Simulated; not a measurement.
# Sb4Pr2Mn2, PBE: a self-consistent calculation at fixed positions

Program: an electronic-structure code (development build), plane waves with its own PAW datasets. The cell is a known structure type with other elements put in, then strained and with its atoms displaced. It was generated, and needn't be a real material.

## Input

Lengths are in Å, energies in eV and positions fractional. Keys for the starting density, mixing and convergence are left out.

```yaml
crystal:
  lattice:
    - [4.365979, 0.008501, 0.012407]
    - [0.008501, 4.427169, -0.01047]
    - [0.027216, -0.022967, 9.587978]
  atoms:
    - { symbol: Sb, position: [0.735824, 0.254635, 0.504972] }
    - { symbol: Sb, position: [0.251675, 0.753985, 0.502651] }
    - { symbol: Sb, position: [0.256894, 0.263287, 0.649659] }
    - { symbol: Sb, position: [0.739771, 0.760544, 0.347815] }
    - { symbol: Pr, position: [0.2601, 0.240965, 0.259862], spin: 2.0 }
    - { symbol: Pr, position: [0.747764, 0.756501, 0.733197], spin: 2.0 }
    - { symbol: Mn, position: [0.753585, 0.237941, 0.002364], spin: 4.5 }
    - { symbol: Mn, position: [0.223202, 0.750233, 0.996965], spin: 4.5 }
kpoints:
  mp_grid: { grid: [4, 4, 2], shift: [0.5, 0.0, 0.5] }
magnetization:
  spin_polarized: true
scf:
  occupations: { method: fermi_dirac }
hamiltonian:
  pseudopotentials: { kind: paw }
  xc: pbe
basis:
  ecutwfc: 420
```

## Result

- Free energy: -47596.3429 eV per cell, -5949.5429 eV per atom (its zero depends on the PAW datasets)
- Energy extrapolated to zero smearing: -47596.0838 eV per cell
- Valence electrons: 116
- k-points at the start of the run: 16
- Spin: collinear
- Total spin moment of the cell: about 0.1 μB

Electrons near each atom are the smooth valence density's integral over a sphere (radii in Å: Sb 1.40, Pr 1.40, Mn 1.40). The spheres may overlap, only waves up to 11 Å⁻¹ are summed, and the values aren't ionic charges. The spin moments are the program's own, from other spheres that don't overlap.

| Atom | Electrons | Spin moment, μB |
|---|---|---|
| Sb 1 | 13.73 | 0.00 |
| Sb 2 | 13.72 | 0.00 |
| Sb 3 | 13.60 | 0.01 |
| Sb 4 | 13.51 | -0.01 |
| Pr 5 | 10.60 | 2.12 |
| Pr 6 | 10.64 | -2.08 |
| Mn 7 | 13.82 | -4.12 |
| Mn 8 | 13.81 | 4.13 |

Long-wave Fourier components of the smooth valence density, as its integral over the cell times exp(-iG·r), in electrons:

| h k l | d, Å | Re | Im |
|---|---|---|---|
| 0 0 1 | 9.588 | -17.8 | 0.56 |
| 0 0 2 | 4.794 | 23.7 | -1.94 |
| 0 1 0 | 4.427 | 1.56 | 0.08 |
| 1 0 0 | 4.366 | -0.67 | 0.15 |
| 0 1 -1 | 4.027 | -0.66 | 1.28 |
| 0 1 1 | 4.012 | 2.73 | -1.68 |
| 1 0 1 | 3.982 | 6.36 | 0.59 |
| 1 0 -1 | 3.965 | 1.76 | -0.59 |
| 0 1 -2 | 3.260 | 16.8 | -1.49 |
| 0 1 2 | 3.245 | -16.3 | 1.17 |
| 1 0 2 | 3.237 | -12.6 | -0.18 |
| 1 0 -2 | 3.219 | 16.4 | 0.00 |
| 0 0 3 | 3.196 | 23.8 | 2.13 |
| 1 1 0 | 3.115 | 9.08 | 3.91 |

This state isn't known to be the ground state. An open f shell has many self-consistent states, and a run often ends in a higher one.
